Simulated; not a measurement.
# Te2AgSb, r2SCANh: a self-consistent calculation at fixed positions

Program: an electronic-structure code (development build), plane waves with its own PAW datasets. The cell matches entry 4111784 of the Crystallography Open Database, at 1.018 times its volume per atom.

## Input

Lengths are in Å, energies in eV and positions fractional. Keys for the starting density, mixing and convergence are left out.

```yaml
crystal:
  lattice:
    - [4.315609, 0.0, 0.0]
    - [-2.157805, 3.737431, 0.0]
    - [-2.157805, 1.24581, 7.047477]
  atoms:
    - { symbol: Te, position: [0.24998, 0.75002, 0.74994] }
    - { symbol: Te, position: [0.75002, 0.24998, 0.25006] }
    - { symbol: Ag, position: [0.5, 0.5, 0.5] }
    - { symbol: Sb, position: [0.0, 0.0, 0.0] }
kpoints:
  mp_grid: { grid: [3, 3, 2], shift: [0, 0, 0] }
magnetization:
  spin_polarized: false
scf:
  occupations: { method: fermi_dirac }
hamiltonian:
  pseudopotentials: { kind: paw }
  xc: r2scanh
basis:
  ecutwfc: 500
```

## Result

The hybrid ran on the mesh above. Its free energy and density were then corrected to a 5×5×3 mesh, by adding the change that an r2SCAN run showed between the two meshes.

- Free energy: -28092.8177 eV per cell, -7023.2044 eV per atom (its zero depends on the PAW datasets)
- Valence electrons: 66
- k-points at the start of the run: 8
- Spin: not polarised

Electrons near each atom are the smooth valence density's integral over a sphere (radii in Å: Te 1.40, Ag 1.40, Sb 1.40). The spheres may overlap, only waves up to 11 Å⁻¹ are summed, and the values aren't ionic charges.

| Atom | Electrons |
|---|---|
| Te 1 | 14.10 |
| Te 2 | 14.10 |
| Ag 3 | 17.92 |
| Sb 4 | 12.89 |

Long-wave Fourier components of the smooth valence density, as its integral over the cell times exp(-iG·r), in electrons:

| h k l | d, Å | Re | Im |
|---|---|---|---|
| 0 0 1 | 7.048 | -4.23 | 0.00 |
| 1 -1 -1 | 3.680 | -4.14 | 0.00 |
| 0 1 0 | 3.680 | -4.13 | 0.00 |
| 1 0 0 | 3.680 | -4.13 | 0.00 |
| 0 0 2 | 3.524 | 2.60 | 0.00 |
| 1 -1 0 | 3.524 | 2.60 | 0.00 |
| 1 0 -1 | 3.524 | 2.61 | 0.00 |
| 0 1 1 | 3.524 | 2.61 | 0.00 |
| 1 -1 -2 | 3.052 | 40.7 | 0.00 |
| 0 1 -1 | 3.052 | 40.7 | 0.00 |
| 1 0 1 | 3.052 | 40.7 | 0.00 |
| 1 0 -2 | 2.800 | -3.72 | 0.00 |
| 1 -1 1 | 2.800 | -3.72 | 0.00 |
| 0 1 2 | 2.800 | -3.72 | 0.00 |

This state isn't known to be the ground state.
